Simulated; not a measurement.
# ZnCl2, r2SCAN: a self-consistent calculation at fixed positions

Program: an electronic-structure code (development build), plane waves with its own PAW datasets. The cell is a known structure type with other elements put in, then strained and with its atoms displaced. It was generated, and needn't be a real material.

## Input

Lengths are in Å, energies in eV and positions fractional. Keys for the starting density, mixing and convergence are left out.

```yaml
crystal:
  lattice:
    - [1.76733, 2.9849, 0.102528]
    - [-1.872668, 3.045717, 0.080204]
    - [0.070285, -1.843985, 5.472195]
  atoms:
    - { symbol: Zn, position: [0.999917, 0.981725, 0.99026] }
    - { symbol: Cl, position: [0.222338, 0.236383, 0.736999] }
    - { symbol: Cl, position: [0.756215, 0.749547, 0.249931] }
kpoints:
  mp_grid: { grid: [6, 6, 3], shift: [0.5, 0.5, 0.0] }
magnetization:
  spin_polarized: false
scf:
  occupations: { method: gaussian, width: 0.0326 }
  lower_state_search: "off"
hamiltonian:
  pseudopotentials: { kind: paw }
  xc: r2scan
basis:
  ecutwfc: 500
```

## Result

- Free energy: -5496.6050 eV per cell, -1832.2017 eV per atom (its zero depends on the PAW datasets)
- Energy extrapolated to zero smearing: -5496.6050 eV per cell
- Valence electrons: 26
- k-points at the start of the run: 54
- Spin: not polarised

Electrons near each atom are the smooth valence density's integral over a sphere (radii in Å: Zn 1.40, Cl 1.28). The spheres may overlap, only waves up to 11 Å⁻¹ are summed, and the values aren't ionic charges.

| Atom | Electrons |
|---|---|
| Zn 1 | 11.11 |
| Cl 2 | 6.26 |
| Cl 3 | 6.26 |

Long-wave Fourier components of the smooth valence density, as the integral over the cell of the density times exp(-iG·r), in electrons:

| h k l | d, Å | Re | Im |
|---|---|---|---|
| 0 0 1 | 5.525 | 9.96 | 0.61 |
| 0 1 0 | 3.118 | 8.78 | 0.99 |
| 1 0 0 | 3.039 | 9.17 | 0.06 |
| 0 1 -1 | 2.936 | 1.45 | 0.43 |
| 1 1 -1 | 2.930 | 7.47 | 0.39 |
| 1 1 0 | 2.886 | 1.62 | 0.21 |
| 1 0 -1 | 2.837 | 1.70 | -0.67 |
| 0 0 2 | 2.763 | 1.85 | 0.48 |
| 0 1 1 | 2.538 | 12.8 | 1.79 |
| 1 0 1 | 2.517 | 12.7 | 1.02 |
| 1 1 -2 | 2.368 | 11.8 | 0.08 |
| 1 1 1 | 2.299 | 7.76 | 1.37 |
| 0 1 -2 | 2.266 | 7.12 | -0.05 |
| 1 0 -2 | 2.205 | 6.69 | -0.85 |

This state isn't known to be the ground state.
